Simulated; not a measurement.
# NH3, r2SCAN: a self-consistent calculation at fixed positions

Program: an electronic-structure code (development build), plane waves with its own PAW datasets. The system is an isolated atom, molecule or cluster in a periodic box.

## Input

Lengths are in Å, energies in eV and positions fractional. Keys for the starting density, mixing and convergence are left out.

```yaml
crystal:
  lattice:
    - [12.769363, 0.0, 0.0]
    - [0.0, 12.857835, 0.0]
    - [0.0, 0.0, 12.015771]
  atoms:
    - { symbol: "N", position: [0.516430979, 0.507059111, 0.528636444] }
    - { symbol: H, position: [0.556454259, 0.440493796, 0.515034783] }
    - { symbol: H, position: [0.551236728, 0.559506204, 0.471363556] }
    - { symbol: H, position: [0.443545741, 0.498005507, 0.506199976] }
kpoints:
  mp_grid: { grid: [1, 1, 1], shift: [0.0, 0.0, 0.0] }
magnetization:
  spin_polarized: false
scf:
  occupations: { method: fixed }
  lower_state_search: "off"
hamiltonian:
  pseudopotentials: { kind: paw }
  xc: r2scan
basis:
  ecutwfc: 500
```

## Result

- Free energy: -433.5656 eV per cell, -108.3914 eV per atom (its zero depends on the PAW datasets)
- Valence electrons: 8
- k-points at the start of the run: 1
- Spin: not polarised

Electrons near each atom are the smooth valence density's integral over a sphere (radii in Å: N 1.02, H 0.66). The spheres may overlap, only waves up to 11 Å⁻¹ are summed, and the values aren't ionic charges.

| Atom | Electrons |
|---|---|
| N 1 | 5.46 |
| H 2 | 0.98 |
| H 3 | 0.89 |
| H 4 | 1.04 |

Long-wave Fourier components of the smooth valence density, as its integral over the cell times exp(-iG·r), in electrons:

| h k l | d, Å | Re | Im |
|---|---|---|---|
| 0 1 0 | 12.858 | -7.70 | 0.25 |
| 1 0 0 | 12.769 | -7.65 | 0.82 |
| 0 0 1 | 12.016 | -7.63 | 0.97 |
| 1 1 0 | 9.060 | 7.34 | -1.01 |
| 1 -1 0 | 9.060 | 7.38 | -0.52 |
| 0 1 1 | 8.779 | 7.35 | -1.18 |
| 0 1 -1 | 8.779 | 7.34 | 0.72 |
| 1 0 1 | 8.751 | 7.22 | -1.72 |
| 1 0 -1 | 8.751 | 7.38 | 0.16 |
| 1 1 1 | 7.234 | -6.93 | 1.88 |
| 1 1 -1 | 7.234 | -7.08 | 0.02 |
| 1 -1 1 | 7.234 | -6.96 | 1.40 |
| 1 -1 -1 | 7.234 | -7.13 | -0.40 |
| 0 2 0 | 6.429 | 6.86 | -0.45 |

This state isn't known to be the ground state.
